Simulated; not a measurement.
# NBiCa3, r2SCAN: a self-consistent calculation at fixed positions

Program: an electronic-structure code (development build), plane waves with its own PAW datasets. The cell is a known structure type with other elements put in, at an estimated volume, with no exact symmetry. It was generated, and needn't be a real material.

## Input

Lengths are in Å, energies in eV and positions fractional. Keys for the starting density, mixing and convergence are left out.

```yaml
crystal:
  lattice:
    - [4.78107561, -0.00880774, 0.00169631]
    - [-0.00880774, 4.77412974, 0.00566694]
    - [0.00169631, 0.00566694, 4.78554194]
  atoms:
    - { symbol: "N", position: [0.506278, 0.506281, 0.494875] }
    - { symbol: Bi, position: [0.990861, 0.998773, 0.987286] }
    - { symbol: Ca, position: [0.981198, 0.495653, 0.497402] }
    - { symbol: Ca, position: [0.497432, 0.004222, 0.493934] }
    - { symbol: Ca, position: [0.512479, 0.483297, 0.955775] }
kpoints:
  mp_grid: { grid: [4, 4, 4], shift: [0.0, 0.0, 0.0] }
magnetization:
  spin_polarized: false
scf:
  occupations: { method: fermi_dirac }
  lower_state_search: "off"
hamiltonian:
  pseudopotentials: { kind: paw }
  xc: r2scan
basis:
  ecutwfc: 500
```

## Result

- Free energy: -18266.6080 eV per cell, -3653.3216 eV per atom (its zero depends on the PAW datasets)
- Energy extrapolated to zero smearing: -18266.6072 eV per cell
- Valence electrons: 50
- k-points at the start of the run: 36
- Spin: not polarised

Electrons near each atom are the smooth valence density's integral over a sphere (radii in Å: N 1.02, Bi 1.40, Ca 1.40). The spheres may overlap, only waves up to 11 Å⁻¹ are summed, and the values aren't ionic charges.

| Atom | Electrons |
|---|---|
| N 1 | 4.86 |
| Bi 2 | 13.10 |
| Ca 3 | 8.60 |
| Ca 4 | 8.58 |
| Ca 5 | 8.64 |

Long-wave Fourier components of the smooth valence density, as the integral over the cell of the density times exp(-iG·r), in electrons:

| h k l | d, Å | Re | Im |
|---|---|---|---|
| 0 0 1 | 4.785 | -1.00 | 2.45 |
| 1 0 0 | 4.781 | -0.73 | 2.22 |
| 0 1 0 | 4.774 | -0.65 | -0.93 |
| 1 -1 0 | 3.385 | 6.78 | -1.50 |
| 0 1 1 | 3.384 | 7.26 | -1.35 |
| 1 0 1 | 3.384 | 6.93 | -0.51 |
| 1 0 -1 | 3.381 | 7.24 | 0.90 |
| 0 1 -1 | 3.376 | 6.90 | 0.59 |
| 1 1 0 | 3.372 | 6.87 | -0.40 |
| 1 -1 -1 | 2.765 | 19.0 | -2.03 |
| 1 -1 1 | 2.762 | 19.4 | 2.30 |
| 1 1 1 | 2.759 | 19.2 | 3.75 |
| 1 1 -1 | 2.754 | 19.3 | -0.62 |
| 0 0 2 | 2.393 | 21.4 | 3.91 |

This state isn't known to be the ground state.
